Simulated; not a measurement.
# PdRb2Cl6, r2SCAN: a self-consistent calculation at fixed positions

Program: an electronic-structure code (development build), plane waves with its own PAW datasets. The cell is a known structure type with other elements put in, at an estimated volume. It was generated, and needn't be a real material.

## Input

Lengths are in Å, energies in eV and positions fractional. Keys for the starting density, mixing and convergence are left out.

```yaml
crystal:
  lattice:
    - [0.0, 5.012337, 5.012337]
    - [5.012337, 0.0, 5.012337]
    - [5.012337, 5.012337, 0.0]
  atoms:
    - { symbol: Pd, position: [0.0, 0.0, 0.0] }
    - { symbol: Rb, position: [0.25, 0.25, 0.25] }
    - { symbol: Rb, position: [0.75, 0.75, 0.75] }
    - { symbol: Cl, position: [0.765, 0.235, 0.235] }
    - { symbol: Cl, position: [0.235, 0.765, 0.235] }
    - { symbol: Cl, position: [0.235, 0.765, 0.765] }
    - { symbol: Cl, position: [0.765, 0.235, 0.765] }
    - { symbol: Cl, position: [0.235, 0.235, 0.765] }
    - { symbol: Cl, position: [0.765, 0.765, 0.235] }
kpoints:
  mp_grid: { grid: [3, 3, 3], shift: [0.0, 0.0, 0.0] }
magnetization:
  spin_polarized: false
scf:
  occupations: { method: fermi_dirac, width: 0.1235 }
  lower_state_search: "off"
hamiltonian:
  pseudopotentials: { kind: paw }
  xc: r2scan
basis:
  ecutwfc: 500
```

## Result

- Free energy: -20055.6794 eV per cell, -2228.4088 eV per atom (its zero depends on the PAW datasets)
- Energy extrapolated to zero smearing: -20055.6773 eV per cell
- Valence electrons: 78
- k-points at the start of the run: 4
- Spin: not polarised

Electrons near each atom are the smooth valence density's integral over a sphere (radii in Å: Pd 1.40, Rb 1.40, Cl 1.28). The spheres may overlap, only waves up to 11 Å⁻¹ are summed, and the values aren't ionic charges.

| Atom | Electrons |
|---|---|
| Pd 1 | 17.36 |
| Rb 2 | 7.44 |
| Rb 3 | 7.44 |
| Cl 4 | 6.19 |
| Cl 5 | 6.19 |
| Cl 6 | 6.19 |
| Cl 7 | 6.19 |
| Cl 8 | 6.19 |
| Cl 9 | 6.19 |

Long-wave Fourier components of the smooth valence density, as its integral over the cell times exp(-iG·r), in electrons:

| h k l | d, Å | Re | Im |
|---|---|---|---|
| 0 0 1 | 5.788 | 18.9 | 0.00 |
| 0 1 0 | 5.788 | 18.9 | 0.00 |
| 1 0 0 | 5.788 | 18.9 | 0.00 |
| 1 1 1 | 5.788 | 18.9 | 0.00 |
| 0 1 1 | 5.012 | 13.1 | 0.00 |
| 1 0 1 | 5.012 | 13.1 | 0.00 |
| 1 1 0 | 5.012 | 13.1 | 0.00 |
| 0 1 -1 | 3.544 | 14.4 | 0.00 |
| 1 0 -1 | 3.544 | 14.4 | 0.00 |
| 1 1 2 | 3.544 | 14.4 | 0.00 |
| 1 2 1 | 3.544 | 14.4 | 0.00 |
| 1 -1 0 | 3.544 | 14.4 | 0.00 |
| 2 1 1 | 3.544 | 14.4 | 0.00 |
| 0 1 2 | 3.023 | 10.9 | 0.00 |

This state isn't known to be the ground state.
